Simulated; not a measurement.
# Au2Pb4, r2SCAN0: a self-consistent calculation at fixed positions

Program: an electronic-structure code (development build), plane waves with its own PAW datasets. The cell is strained, with displaced atoms. It was generated, and needn't be a real material.

## Input

Lengths are in Å, energies in eV and positions fractional. Keys for the starting density, mixing and convergence are left out.

```yaml
crystal:
  lattice:
    - [0.035872, -0.013932, 5.639167]
    - [3.594134, -3.267388, 2.851836]
    - [3.714709, 3.423836, -2.805375]
  atoms:
    - { symbol: Au, position: [0.23374, 0.057346, 0.973745] }
    - { symbol: Au, position: [0.777368, 0.962685, 0.980776] }
    - { symbol: Pb, position: [0.661159, 0.541121, 0.79016] }
    - { symbol: Pb, position: [0.213552, 0.182315, 0.467749] }
    - { symbol: Pb, position: [0.335222, 0.457789, 0.137402] }
    - { symbol: Pb, position: [0.786921, 0.805426, 0.449849] }
kpoints:
  mp_grid: { grid: [3, 2, 2], shift: [0, 0, 0] }
magnetization:
  spin_polarized: false
scf:
  occupations: { method: fermi_dirac, width: 0.068 }
hamiltonian:
  pseudopotentials: { kind: paw }
  xc: r2scan0
basis:
  ecutwfc: 500
```

## Result

The hybrid ran on the mesh above. Its free energy and density were then corrected to a 4×4×4 mesh, by adding the change that an r2SCAN run showed between the two meshes.

- Free energy: -73992.5353 eV per cell, -12332.0892 eV per atom (its zero depends on the PAW datasets)
- Valence electrons: 94
- k-points at the start of the run: 8
- Spin: not polarised

Electrons near each atom are the smooth valence density's integral over a sphere (radii in Å: Au 1.40, Pb 1.40). The spheres may overlap, only waves up to 11 Å⁻¹ are summed, and the values aren't ionic charges.

| Atom | Electrons |
|---|---|
| Au 1 | 18.12 |
| Au 2 | 18.03 |
| Pb 3 | 12.13 |
| Pb 4 | 12.13 |
| Pb 5 | 12.20 |
| Pb 6 | 12.13 |

Long-wave Fourier components of the smooth valence density, as its integral over the cell times exp(-iG·r), in electrons:

| h k l | d, Å | Re | Im |
|---|---|---|---|
| 0 0 1 | 5.040 | 20.1 | 1.21 |
| 0 1 0 | 4.819 | 17.2 | -1.63 |
| 1 1 0 | 4.491 | -15.7 | -0.05 |
| 1 0 -1 | 4.436 | 8.12 | -1.38 |
| 1 1 -1 | 4.319 | -4.10 | 0.91 |
| 1 0 0 | 4.295 | -1.76 | -0.26 |
| 0 1 1 | 3.651 | 8.84 | -2.37 |
| 0 1 -1 | 3.336 | 13.4 | -2.62 |
| 1 1 1 | 2.837 | 21.7 | 6.65 |
| 2 1 -1 | 2.819 | 2.59 | 0.91 |
| 1 0 -2 | 2.815 | 18.7 | -8.98 |
| 1 2 0 | 2.762 | -21.5 | 0.70 |
| 1 -1 -1 | 2.730 | -7.82 | 3.76 |
| 1 0 1 | 2.708 | -11.9 | -3.38 |

This state isn't known to be the ground state.
